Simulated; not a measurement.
# PdRb2Br6, a composed functional: a self-consistent calculation at fixed positions

Program: an electronic-structure code (development build), plane waves with its own PAW datasets. The cell matches entry 1010637 of the Crystallography Open Database, at 1.023 times its volume per atom.

## Input

Lengths are in Å, energies in eV and positions fractional. Keys for the starting density, mixing and convergence are left out.

```yaml
crystal:
  lattice:
    - [0.0, 5.048794, 5.048794]
    - [5.048794, 0.0, 5.048794]
    - [5.048794, 5.048794, 0.0]
  atoms:
    - { symbol: Pd, position: [0.0, 0.0, 0.0] }
    - { symbol: Rb, position: [0.25, 0.25, 0.25] }
    - { symbol: Rb, position: [0.75, 0.75, 0.75] }
    - { symbol: Br, position: [0.75, 0.25, 0.25] }
    - { symbol: Br, position: [0.25, 0.75, 0.25] }
    - { symbol: Br, position: [0.25, 0.75, 0.75] }
    - { symbol: Br, position: [0.75, 0.25, 0.75] }
    - { symbol: Br, position: [0.25, 0.25, 0.75] }
    - { symbol: Br, position: [0.75, 0.75, 0.25] }
kpoints:
  mp_grid: { grid: [2, 2, 2], shift: [0, 0, 0] }
magnetization:
  spin_polarized: false
scf:
  occupations: { method: fermi_dirac }
hamiltonian:
  pseudopotentials: { kind: paw }
  xc: { exchange: pbe, correlation: pbe, exx: { coeff: 0.29 } }
basis:
  ecutwfc: 420
```

## Result

The hybrid ran on the mesh above. Its free energy and density were then corrected to a 3×3×3 mesh, by adding the change that a PBE run showed between the two meshes.

- Free energy: -30235.2071 eV per cell, -3359.4675 eV per atom (its zero depends on the PAW datasets)
- Valence electrons: 78
- k-points at the start of the run: 3
- Spin: not polarised

Electrons near each atom are the smooth valence density's integral over a sphere (radii in Å: Pd 1.40, Rb 1.40, Br 1.40). The spheres may overlap, only waves up to 11 Å⁻¹ are summed, and the values aren't ionic charges.

| Atom | Electrons |
|---|---|
| Pd 1 | 17.21 |
| Rb 2 | 7.45 |
| Rb 3 | 7.45 |
| Br 4 | 6.07 |
| Br 5 | 6.07 |
| Br 6 | 6.07 |
| Br 7 | 6.07 |
| Br 8 | 6.07 |
| Br 9 | 6.07 |

Long-wave Fourier components of the smooth valence density, as its integral over the cell times exp(-iG·r), in electrons:

| h k l | d, Å | Re | Im |
|---|---|---|---|
| 0 0 1 | 5.830 | 15.8 | 0.00 |
| 0 1 0 | 5.830 | 15.8 | 0.00 |
| 1 0 0 | 5.830 | 15.8 | 0.00 |
| 1 1 1 | 5.830 | 15.8 | 0.00 |
| 0 1 1 | 5.049 | 12.1 | 0.00 |
| 1 0 1 | 5.049 | 12.1 | 0.00 |
| 1 1 0 | 5.049 | 12.1 | 0.00 |
| 0 1 -1 | 3.570 | 15.3 | 0.00 |
| 1 0 -1 | 3.570 | 15.3 | 0.00 |
| 1 1 2 | 3.570 | 15.3 | 0.00 |
| 1 -1 0 | 3.570 | 15.3 | 0.00 |
| 1 2 1 | 3.570 | 15.3 | 0.00 |
| 2 1 1 | 3.570 | 15.3 | 0.00 |
| 0 1 2 | 3.045 | 11.7 | 0.00 |

This state isn't known to be the ground state.
